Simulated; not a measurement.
# AgBr, HSE06: a self-consistent calculation at fixed positions

Program: an electronic-structure code (development build), plane waves with its own PAW datasets. The cell matches entry 1509151 of the Crystallography Open Database, at 0.989 times its volume per atom.

## Input

Lengths are in Å, energies in eV and positions fractional. Keys for the starting density, mixing and convergence are left out.

```yaml
crystal:
  lattice:
    - [0.0, 2.859831, 2.859831]
    - [2.859831, 0.0, 2.859831]
    - [2.859831, 2.859831, 0.0]
  atoms:
    - { symbol: Ag, position: [0.0, 0.0, 0.0] }
    - { symbol: Br, position: [0.5, 0.5, 0.5] }
kpoints:
  mp_grid: { grid: [3, 3, 3], shift: [0, 0, 0] }
magnetization:
  spin_polarized: false
scf:
  occupations: { method: fermi_dirac }
hamiltonian:
  pseudopotentials: { kind: paw }
  xc: hse06
basis:
  ecutwfc: 420
```

## Result

The hybrid ran on the mesh above. Its free energy and density were then corrected to a 5×5×5 mesh, by adding the change that a PBE run showed between the two meshes.

- Free energy: -10379.7376 eV per cell, -5189.8688 eV per atom (its zero depends on the PAW datasets)
- Valence electrons: 26
- k-points at the start of the run: 4
- Spin: not polarised

Electrons near each atom are the smooth valence density's integral over a sphere (radii in Å: Ag 1.40, Br 1.40). The spheres may overlap, only waves up to 11 Å⁻¹ are summed, and the values aren't ionic charges.

| Atom | Electrons |
|---|---|
| Ag 1 | 17.90 |
| Br 2 | 6.13 |

Long-wave Fourier components of the smooth valence density, as its integral over the cell times exp(-iG·r), in electrons:

| h k l | d, Å | Re | Im |
|---|---|---|---|
| 0 0 1 | 3.302 | 10.1 | 0.00 |
| 0 1 0 | 3.302 | 10.1 | 0.00 |
| 1 0 0 | 3.302 | 10.1 | 0.00 |
| 1 1 1 | 3.302 | 10.1 | 0.00 |
| 0 1 1 | 2.860 | 14.8 | 0.00 |
| 1 0 1 | 2.860 | 14.8 | 0.00 |
| 1 1 0 | 2.860 | 14.8 | 0.00 |
| 0 1 -1 | 2.022 | 9.41 | 0.00 |
| 1 0 -1 | 2.022 | 9.41 | 0.00 |
| 1 1 2 | 2.022 | 9.41 | 0.00 |
| 1 2 1 | 2.022 | 9.41 | 0.00 |
| 1 -1 0 | 2.022 | 9.41 | 0.00 |
| 2 1 1 | 2.022 | 9.41 | 0.00 |
| 1 1 -1 | 1.724 | 6.56 | 0.00 |

This state isn't known to be the ground state.
